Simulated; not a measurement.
# Br8Pa2, r2SCAN: a self-consistent calculation at fixed positions

Program: an electronic-structure code (development build), plane waves with its own PAW datasets. The cell matches entry 1527192 of the Crystallography Open Database, at 1.026 times its volume per atom.

## Input

Lengths are in Å, energies in eV and positions fractional. Keys for the starting density, mixing and convergence are left out.

```yaml
crystal:
  lattice:
    - [-4.450691, 4.450691, 4.01339]
    - [4.450691, -4.450691, 4.01339]
    - [4.450691, 4.450691, -4.01339]
  atoms:
    - { symbol: Br, position: [0.361, 0.804, 0.557] }
    - { symbol: Br, position: [0.804, 0.747, 0.443] }
    - { symbol: Br, position: [0.747, 0.804, 0.943] }
    - { symbol: Br, position: [0.804, 0.361, 0.057] }
    - { symbol: Br, position: [0.639, 0.196, 0.443] }
    - { symbol: Br, position: [0.196, 0.639, 0.943] }
    - { symbol: Br, position: [0.253, 0.196, 0.057] }
    - { symbol: Br, position: [0.196, 0.253, 0.557] }
    - { symbol: Pa, position: [0.125, 0.875, 0.25] }
    - { symbol: Pa, position: [0.875, 0.125, 0.75] }
kpoints:
  mp_grid: { grid: [3, 3, 3], shift: [0.5, 0.5, 0.5] }
magnetization:
  spin_polarized: false
scf:
  occupations: { method: fermi_dirac, width: 0.1424 }
  lower_state_search: "off"
hamiltonian:
  pseudopotentials: { kind: paw }
  xc: r2scan
basis:
  ecutwfc: 500
```

## Result

- Free energy: -49674.4762 eV per cell, -4967.4476 eV per atom (its zero depends on the PAW datasets)
- Energy extrapolated to zero smearing: -49674.0411 eV per cell
- Valence electrons: 82
- k-points at the start of the run: 6
- Spin: not polarised

Electrons near each atom are the smooth valence density's integral over a sphere (radii in Å: Br 1.40, Pa 1.40). The spheres may overlap, only waves up to 11 Å⁻¹ are summed, and the values aren't ionic charges.

| Atom | Electrons |
|---|---|
| Br 1 | 6.15 |
| Br 2 | 6.15 |
| Br 3 | 6.15 |
| Br 4 | 6.15 |
| Br 5 | 6.15 |
| Br 6 | 6.15 |
| Br 7 | 6.15 |
| Br 8 | 6.15 |
| Pa 9 | 9.59 |
| Pa 10 | 9.59 |

Long-wave Fourier components of the smooth valence density, as its integral over the cell times exp(-iG·r), in electrons:

| h k l | d, Å | Re | Im |
|---|---|---|---|
| 0 1 0 | 5.961 | 13.5 | 0.00 |
| 0 1 -1 | 5.961 | -13.5 | 0.00 |
| 1 0 0 | 5.961 | 13.5 | 0.00 |
| 1 0 -1 | 5.961 | 13.5 | 0.00 |
| 1 -1 1 | 4.451 | -19.7 | 0.00 |
| 1 -1 -1 | 4.451 | 19.7 | 0.00 |
| 0 1 1 | 3.566 | -0.20 | 0.00 |
| 0 1 -2 | 3.566 | 0.20 | 0.00 |
| 1 0 1 | 3.566 | 0.20 | 0.00 |
| 1 0 -2 | 3.566 | 0.20 | 0.00 |
| 1 -2 0 | 3.566 | 0.20 | 0.00 |
| 1 -2 1 | 3.566 | 0.20 | 0.00 |
| 2 -1 0 | 3.566 | 0.20 | 0.00 |
| 2 -1 -1 | 3.566 | -0.20 | 0.00 |

This state isn't known to be the ground state.
